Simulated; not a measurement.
# Cs2Cu2, PBEsol: a self-consistent calculation at fixed positions

Program: an electronic-structure code (development build), plane waves with its own PAW datasets. The cell is disordered. It was generated, and needn't be a real material.

## Input

Lengths are in Å, energies in eV and positions fractional. Keys for the starting density, mixing and convergence are left out.

```yaml
crystal:
  lattice:
    - [5.698951, 1.268158, 0.138974]
    - [-0.198245, 4.977229, -0.466494]
    - [-0.281448, 0.152079, 4.40835]
  atoms:
    - { symbol: Cs, position: [0.086766, 0.449083, 0.673598] }
    - { symbol: Cs, position: [0.641898, 0.032424, 0.919275] }
    - { symbol: Cu, position: [0.578878, 0.470788, 0.443992] }
    - { symbol: Cu, position: [0.297703, 0.892669, 0.377241] }
kpoints:
  mp_grid: { grid: [3, 4, 4], shift: [0.5, 0.0, 0.0] }
magnetization:
  spin_polarized: false
scf:
  occupations: { method: gaussian, width: 0.1533 }
  lower_state_search: "off"
hamiltonian:
  pseudopotentials: { kind: paw }
  xc: pbesol
basis:
  ecutwfc: 420
```

## Result

- Free energy: -24346.2690 eV per cell, -6086.5672 eV per atom (its zero depends on the PAW datasets)
- Energy extrapolated to zero smearing: -24346.2678 eV per cell
- Valence electrons: 56
- k-points at the start of the run: 26
- Spin: not polarised

Electrons near each atom are the smooth valence density's integral over a sphere (radii in Å: Cs 1.40, Cu 1.40). The spheres may overlap, only waves up to 11 Å⁻¹ are summed, and the values aren't ionic charges.

| Atom | Electrons |
|---|---|
| Cs 1 | 6.73 |
| Cs 2 | 6.74 |
| Cu 3 | 18.36 |
| Cu 4 | 18.33 |

Long-wave Fourier components of the smooth valence density, as its integral over the cell times exp(-iG·r), in electrons:

| h k l | d, Å | Re | Im |
|---|---|---|---|
| 1 0 0 | 5.748 | -19.2 | -6.79 |
| 0 1 0 | 4.919 | -3.23 | 4.61 |
| 0 0 1 | 4.412 | -25.6 | -10.3 |
| 1 1 0 | 4.106 | 14.8 | -15.0 |
| 1 0 -1 | 3.537 | 20.0 | -2.40 |
| 1 0 1 | 3.464 | 4.99 | 16.8 |
| 1 -1 0 | 3.453 | -6.13 | -13.1 |
| 0 1 -1 | 3.372 | 3.23 | 0.25 |
| 0 1 1 | 3.203 | 16.6 | -8.60 |
| 1 1 -1 | 3.098 | -3.79 | 28.4 |
| 1 1 1 | 2.922 | -29.2 | 4.21 |
| 2 0 0 | 2.874 | -3.32 | -8.97 |
| 1 -1 1 | 2.751 | -13.7 | 16.4 |
| 2 1 0 | 2.694 | -25.9 | 8.45 |

This state isn't known to be the ground state.
